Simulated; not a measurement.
# Rh3Si2Er, PBE: a self-consistent calculation at fixed positions

Program: an electronic-structure code (development build), plane waves with its own PAW datasets. The cell is a known structure type with other elements put in, at an estimated volume. It was generated, and needn't be a real material.

## Input

Lengths are in Å, energies in eV and positions fractional. Keys for the starting density, mixing and convergence are left out.

```yaml
crystal:
  lattice:
    - [5.79134371, 0.0, 0.0]
    - [2.89567186, -5.01807934, 0.0]
    - [0.05254895, 0.0, -3.35290412]
  atoms:
    - { symbol: Rh, position: [0.5, 0.5, 0.5], spin: 1.0 }
    - { symbol: Rh, position: [0.0, 0.5, 0.5], spin: -1.0 }
    - { symbol: Si, position: [0.336, 0.328, 0.0], spin: 0.0 }
    - { symbol: Si, position: [0.664, 0.672, 0.0], spin: 0.0 }
    - { symbol: Er, position: [0.0, 0.0, 0.0], spin: 3.0 }
    - { symbol: Rh, position: [0.5, 0.0, 0.5], spin: -1.0 }
kpoints:
  mp_grid: { grid: [4, 4, 5], shift: [0.0, 0.0, 0.5] }
magnetization:
  spin_polarized: true
scf:
  occupations: { method: gaussian, width: 0.0136 }
hamiltonian:
  pseudopotentials: { kind: paw }
  xc: pbe
basis:
  ecutwfc: 420
```

## Result

- Free energy: -32572.8575 eV per cell, -5428.8096 eV per atom (its zero depends on the PAW datasets)
- Energy extrapolated to zero smearing: -32572.8570 eV per cell
- Valence electrons: 81
- k-points at the start of the run: 42
- Spin: collinear
- Total spin moment of the cell: about 2.6 μB

Electrons near each atom are the smooth valence density's integral over a sphere (radii in Å: Rh 1.40, Si 1.40, Er 1.40). The spheres may overlap, only waves up to 11 Å⁻¹ are summed, and the values aren't ionic charges. The spin moments are the program's own, from other spheres that don't overlap.

| Atom | Electrons | Spin moment, μB |
|---|---|---|
| Rh 1 | 16.57 | 0.00 |
| Rh 2 | 16.58 | -0.01 |
| Si 3 | 4.11 | 0.00 |
| Si 4 | 4.11 | 0.00 |
| Er 5 | 19.83 | 2.53 |
| Rh 6 | 16.63 | 0.00 |

Long-wave Fourier components of the smooth valence density, as the integral over the cell of the density times exp(-iG·r), in electrons:

| h k l | d, Å | Re | Im |
|---|---|---|---|
| 0 1 0 | 5.018 | 1.73 | 0.00 |
| 1 1 0 | 5.016 | 1.51 | 0.00 |
| 1 0 0 | 5.016 | 1.52 | 0.00 |
| 0 0 1 | 3.353 | -16.7 | 0.00 |
| 1 2 0 | 2.897 | 5.49 | 0.00 |
| 1 -1 0 | 2.897 | 5.50 | 0.00 |
| 2 1 0 | 2.895 | 5.50 | 0.00 |
| 1 1 1 | 2.805 | 23.0 | 0.00 |
| 1 0 1 | 2.805 | 23.0 | 0.00 |
| 0 1 1 | 2.788 | 23.0 | 0.00 |
| 0 1 -1 | 2.788 | 23.0 | 0.00 |
| 1 1 -1 | 2.770 | 22.8 | 0.00 |
| 1 0 -1 | 2.770 | 22.8 | 0.00 |
| 0 2 0 | 2.509 | 39.1 | 0.00 |

This state isn't known to be the ground state. An open f shell has many self-consistent states, and a run often ends in a higher one.
